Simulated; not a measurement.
# S8P2Ag6, a composed functional: a self-consistent calculation at fixed positions

Program: an electronic-structure code (development build), plane waves with its own PAW datasets. The cell is a known structure type with other elements put in, at an estimated volume. It was generated, and needn't be a real material.

## Input

Lengths are in Å, energies in eV and positions fractional. Keys for the starting density, mixing and convergence are left out.

```yaml
crystal:
  lattice:
    - [7.494092, 0.0, 0.0]
    - [0.0, 6.491176, 0.0]
    - [0.0, 0.0, 6.217299]
  atoms:
    - { symbol: S, position: [0.5, 0.35974, 0.13075] }
    - { symbol: S, position: [0.0, 0.64026, 0.63075] }
    - { symbol: S, position: [0.2565, 0.13423, 0.63259] }
    - { symbol: S, position: [0.2435, 0.86577, 0.13259] }
    - { symbol: S, position: [0.7435, 0.13423, 0.63259] }
    - { symbol: S, position: [0.7565, 0.86577, 0.13259] }
    - { symbol: P, position: [0.5, 0.67035, 0.9906] }
    - { symbol: P, position: [0.0, 0.32965, 0.4906] }
    - { symbol: Ag, position: [0.5, 0.35189, 0.49937] }
    - { symbol: Ag, position: [0.0, 0.64811, 0.99937] }
    - { symbol: S, position: [0.5, 0.68123, 0.65521] }
    - { symbol: S, position: [0.0, 0.31877, 0.15521] }
    - { symbol: Ag, position: [0.2536, 0.17207, 0.9864] }
    - { symbol: Ag, position: [0.2464, 0.82793, 0.4864] }
    - { symbol: Ag, position: [0.7464, 0.17207, 0.9864] }
    - { symbol: Ag, position: [0.7536, 0.82793, 0.4864] }
kpoints:
  mp_grid: { grid: [3, 3, 3], shift: [0.5, 0.0, 0.5] }
magnetization:
  spin_polarized: false
scf:
  occupations: { method: fermi_dirac }
  lower_state_search: "off"
hamiltonian:
  pseudopotentials: { kind: paw }
  xc: { exchange: rpw86, correlation: pbe }
basis:
  ecutwfc: 420
```

## Result

- Free energy: -54682.3932 eV per cell, -3417.6496 eV per atom (its zero depends on the PAW datasets)
- Energy extrapolated to zero smearing: -54682.3433 eV per cell
- Valence electrons: 172
- k-points at the start of the run: 8
- Spin: not polarised

Electrons near each atom are the smooth valence density's integral over a sphere (radii in Å: S 1.32, P 1.39, Ag 1.40). The spheres may overlap, only waves up to 11 Å⁻¹ are summed, and the values aren't ionic charges.

| Atom | Electrons |
|---|---|
| S 1 | 5.61 |
| S 2 | 5.61 |
| S 3 | 5.65 |
| S 4 | 5.65 |
| S 5 | 5.65 |
| S 6 | 5.65 |
| P 7 | 4.64 |
| P 8 | 4.64 |
| Ag 9 | 18.35 |
| Ag 10 | 18.35 |
| S 11 | 5.69 |
| S 12 | 5.69 |
| Ag 13 | 18.60 |
| Ag 14 | 18.60 |
| Ag 15 | 18.60 |
| Ag 16 | 18.60 |

Long-wave Fourier components of the smooth valence density, as its integral over the cell times exp(-iG·r), in electrons:

| h k l | d, Å | Re | Im |
|---|---|---|---|
| 0 1 0 | 6.491 | 10.8 | 0.00 |
| 1 1 0 | 4.907 | 0.00 | 20.7 |
| 1 -1 0 | 4.907 | 0.00 | -20.7 |
| 1 0 1 | 4.785 | 23.5 | -1.69 |
| 1 0 -1 | 4.785 | 23.5 | 1.69 |
| 0 1 1 | 4.490 | 2.58 | -24.7 |
| 0 1 -1 | 4.490 | -2.58 | -24.7 |
| 1 1 1 | 3.852 | -14.0 | -1.06 |
| 1 1 -1 | 3.852 | -14.0 | 1.06 |
| 1 -1 1 | 3.852 | -14.0 | -1.06 |
| 1 -1 -1 | 3.852 | -14.0 | 1.06 |
| 2 0 0 | 3.747 | -24.0 | 0.00 |
| 0 2 0 | 3.246 | -45.6 | 0.00 |
| 2 1 0 | 3.245 | -56.8 | 0.00 |

This state isn't known to be the ground state.
